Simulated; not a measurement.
# AuLi2SbSnHfCo, a composed functional: a self-consistent calculation at fixed positions

Program: an electronic-structure code (development build), plane waves with its own PAW datasets. The cell is a stack of two films. It was generated, and needn't be a real material.

## Input

Lengths are in Å, energies in eV and positions fractional. Keys for the starting density, mixing and convergence are left out.

```yaml
crystal:
  lattice:
    - [4.531885, -0.017689, 0.011913]
    - [2.281261, -3.754514, 0.005754]
    - [0.02068, 0.000406, 7.917536]
  atoms:
    - { symbol: Au, position: [0.629154, 0.774745, 0.195205] }
    - { symbol: Li, position: [0.230025, 0.44915, 0.093175] }
    - { symbol: Sb, position: [0.942507, 0.142945, 0.331596] }
    - { symbol: Li, position: [0.288225, 0.371113, 0.411332] }
    - { symbol: Sn, position: [0.343856, 0.687354, 0.867118] }
    - { symbol: Hf, position: [0.679161, 0.028175, 0.663807] }
    - { symbol: Co, position: [0.008508, 0.34585, 0.748194] }
kpoints:
  mp_grid: { grid: [5, 5, 3], shift: [0.5, 0.0, 0.0] }
magnetization:
  spin_polarized: true
scf:
  occupations: { method: fermi_dirac, width: 0.1461 }
hamiltonian:
  pseudopotentials: { kind: paw }
  xc: { exchange: r2scan, correlation: pbe }
basis:
  ecutwfc: 500
```

## Result

- Free energy: -46970.3464 eV per cell, -6710.0495 eV per atom (its zero depends on the PAW datasets)
- Energy extrapolated to zero smearing: -46970.2573 eV per cell
- Valence electrons: 97
- k-points at the start of the run: 38
- Spin: collinear
- Total spin moment of the cell: about 1.1 μB

Electrons near each atom are the smooth valence density's integral over a sphere (radii in Å: Au 1.40, Li 1.40, Sb 1.40, Sn 1.40, Hf 1.40, Co 1.39). The spheres may overlap, only waves up to 11 Å⁻¹ are summed, and the values aren't ionic charges. The spin moments are the program's own, from other spheres that don't overlap.

| Atom | Electrons | Spin moment, μB |
|---|---|---|
| Au 1 | 17.93 | 0.01 |
| Li 2 | 3.13 | 0.00 |
| Sb 3 | 13.26 | 0.01 |
| Li 4 | 3.11 | -0.01 |
| Sn 5 | 12.41 | 0.01 |
| Hf 6 | 23.94 | -0.17 |
| Co 7 | 16.64 | 1.42 |

Long-wave Fourier components of the smooth valence density, as its integral over the cell times exp(-iG·r), in electrons:

| h k l | d, Å | Re | Im |
|---|---|---|---|
| 0 0 1 | 7.918 | -4.89 | 15.0 |
| 0 0 2 | 3.959 | -39.5 | -8.10 |
| 1 1 0 | 3.891 | -8.62 | -3.60 |
| 1 0 0 | 3.864 | 0.04 | 18.9 |
| 0 1 0 | 3.746 | 13.0 | -2.73 |
| 1 1 1 | 3.498 | -12.2 | -12.4 |
| 1 1 -1 | 3.486 | 14.3 | -8.37 |
| 1 0 1 | 3.479 | -4.75 | -9.13 |
| 1 0 -1 | 3.466 | -8.11 | -15.6 |
| 0 1 -1 | 3.386 | -26.3 | 16.0 |
| 0 1 1 | 3.386 | -2.43 | 16.4 |
| 1 1 2 | 2.781 | 26.4 | 33.7 |
| 1 0 2 | 2.771 | 15.2 | -2.22 |
| 1 1 -2 | 2.769 | -3.75 | -12.5 |

This state isn't known to be the ground state.
